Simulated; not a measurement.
# Li4Sn2Zn2, PBEsol: a self-consistent calculation at fixed positions

Program: an electronic-structure code (development build), plane waves with its own PAW datasets. The cell is strained, with displaced atoms. It was generated, and needn't be a real material.

## Input

Lengths are in Å, energies in eV and positions fractional. Keys for the starting density, mixing and convergence are left out.

```yaml
crystal:
  lattice:
    - [-3.288759, 6.241419, 3.345274]
    - [3.272785, 0.035752, 3.257797]
    - [3.386528, 3.208589, -0.07799]
  atoms:
    - { symbol: Li, position: [0.107987, 0.391705, 0.255375] }
    - { symbol: Li, position: [0.611497, 0.809244, 0.290326] }
    - { symbol: Li, position: [0.381352, 0.103444, 0.82326] }
    - { symbol: Li, position: [0.824208, 0.613676, 0.75184] }
    - { symbol: Sn, position: [0.978093, 0.985733, 0.032476] }
    - { symbol: Sn, position: [0.488008, 0.518372, 0.095835] }
    - { symbol: Zn, position: [0.224915, 0.652323, 0.525953] }
    - { symbol: Zn, position: [0.710564, 0.249036, 0.534517] }
kpoints:
  mp_grid: { grid: [3, 5, 5], shift: [0.0, 0.5, 0.5] }
magnetization:
  spin_polarized: false
scf:
  occupations: { method: gaussian, width: 0.2011 }
  lower_state_search: "off"
hamiltonian:
  pseudopotentials: { kind: paw }
  xc: pbesol
basis:
  ecutwfc: 420
```

## Result

- Free energy: -19274.4776 eV per cell, -2409.3097 eV per atom (its zero depends on the PAW datasets)
- Energy extrapolated to zero smearing: -19274.4504 eV per cell
- Valence electrons: 64
- k-points at the start of the run: 38
- Spin: not polarised

Electrons near each atom are the smooth valence density's integral over a sphere (radii in Å: Li 1.40, Sn 1.40, Zn 1.40). The spheres may overlap, only waves up to 11 Å⁻¹ are summed, and the values aren't ionic charges.

| Atom | Electrons |
|---|---|
| Li 1 | 2.81 |
| Li 2 | 3.05 |
| Li 3 | 2.88 |
| Li 4 | 2.83 |
| Sn 5 | 12.24 |
| Sn 6 | 12.37 |
| Zn 7 | 11.07 |
| Zn 8 | 11.12 |

Long-wave Fourier components of the smooth valence density, as its integral over the cell times exp(-iG·r), in electrons:

| h k l | d, Å | Re | Im |
|---|---|---|---|
| 1 0 0 | 7.519 | -1.82 | 1.21 |
| 0 1 1 | 3.988 | 9.61 | 6.03 |
| 0 1 0 | 3.943 | -6.27 | 1.07 |
| 1 0 1 | 3.894 | 0.69 | 2.87 |
| 0 0 1 | 3.871 | -0.49 | -4.17 |
| 2 0 0 | 3.760 | 1.42 | -3.66 |
| 1 1 1 | 3.754 | -0.12 | -11.1 |
| 1 -1 0 | 3.699 | 1.93 | 4.09 |
| 1 -1 -1 | 3.331 | 23.6 | 8.54 |
| 1 1 0 | 3.317 | 24.9 | 8.18 |
| 2 0 1 | 3.154 | 26.0 | 0.27 |
| 1 0 -1 | 3.117 | 2.73 | -2.36 |
| 2 1 1 | 2.956 | -0.71 | 4.90 |
| 2 -1 0 | 2.920 | 6.51 | 1.83 |

This state isn't known to be the ground state.
